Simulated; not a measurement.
# Mg2Li4O8, r2SCAN: a self-consistent calculation at fixed positions

Program: an electronic-structure code (development build), plane waves with its own PAW datasets. The cell is a known structure type with other elements put in, then strained and with its atoms displaced. It was generated, and needn't be a real material.

## Input

Lengths are in Å, energies in eV and positions fractional. Keys for the starting density, mixing and convergence are left out.

```yaml
crystal:
  lattice:
    - [0.038039, 3.936038, 4.01505]
    - [4.108085, -0.032234, 4.085323]
    - [4.061092, 3.959318, 0.014759]
  atoms:
    - { symbol: Mg, position: [0.981786, 0.979631, 0.02777] }
    - { symbol: Mg, position: [0.258572, 0.260205, 0.240262] }
    - { symbol: Li, position: [0.632649, 0.616155, 0.61187] }
    - { symbol: Li, position: [0.119969, 0.631544, 0.619544] }
    - { symbol: Li, position: [0.622703, 0.616699, 0.130262] }
    - { symbol: Li, position: [0.619215, 0.138104, 0.626355] }
    - { symbol: O, position: [0.405979, 0.388761, 0.389141] }
    - { symbol: O, position: [0.418914, 0.854707, 0.867841] }
    - { symbol: O, position: [0.39601, 0.397334, 0.814045] }
    - { symbol: O, position: [0.882335, 0.403752, 0.861209] }
    - { symbol: O, position: [0.831375, 0.385249, 0.404144] }
    - { symbol: O, position: [0.867917, 0.862817, 0.850713] }
    - { symbol: O, position: [0.390906, 0.845896, 0.38386] }
    - { symbol: O, position: [0.868376, 0.874508, 0.403507] }
kpoints:
  mp_grid: { grid: [4, 4, 4], shift: [0.5, 0.0, 0.5] }
magnetization:
  spin_polarized: false
scf:
  occupations: { method: fermi_dirac }
  lower_state_search: "off"
hamiltonian:
  pseudopotentials: { kind: paw }
  xc: r2scan
basis:
  ecutwfc: 500
```

## Result

- Free energy: -9211.4351 eV per cell, -657.9597 eV per atom (its zero depends on the PAW datasets)
- Energy extrapolated to zero smearing: -9211.1248 eV per cell
- Valence electrons: 80
- k-points at the start of the run: 32
- Spin: not polarised

Electrons near each atom are the smooth valence density's integral over a sphere (radii in Å: Mg 1.40, Li 1.40, O 0.95). The spheres may overlap, only waves up to 11 Å⁻¹ are summed, and the values aren't ionic charges.

| Atom | Electrons |
|---|---|
| Mg 1 | 10.27 |
| Mg 2 | 9.76 |
| Li 3 | 4.74 |
| Li 4 | 4.79 |
| Li 5 | 4.67 |
| Li 6 | 4.98 |
| O 7 | 5.50 |
| O 8 | 5.43 |
| O 9 | 5.49 |
| O 10 | 5.44 |
| O 11 | 5.49 |
| O 12 | 5.48 |
| O 13 | 5.47 |
| O 14 | 5.54 |

Long-wave Fourier components of the smooth valence density, as its integral over the cell times exp(-iG·r), in electrons:

| h k l | d, Å | Re | Im |
|---|---|---|---|
| 0 1 0 | 4.703 | 0.93 | -0.84 |
| 1 1 1 | 4.652 | 0.65 | 1.34 |
| 0 0 1 | 4.632 | 0.47 | -2.41 |
| 1 0 0 | 4.595 | 0.85 | 0.00 |
| 0 1 1 | 4.065 | 1.06 | -0.52 |
| 1 1 0 | 4.042 | 1.67 | 2.76 |
| 1 0 1 | 3.963 | 0.91 | -0.56 |
| 1 2 1 | 2.897 | 14.9 | 0.76 |
| 0 1 -1 | 2.850 | 14.4 | 3.04 |
| 1 -1 0 | 2.841 | 14.8 | -0.17 |
| 1 0 -1 | 2.837 | 14.7 | -0.12 |
| 1 1 2 | 2.835 | 15.2 | -2.90 |
| 2 1 1 | 2.811 | 15.0 | 0.03 |
| 0 2 1 | 2.463 | 7.16 | 6.99 |

This state isn't known to be the ground state.
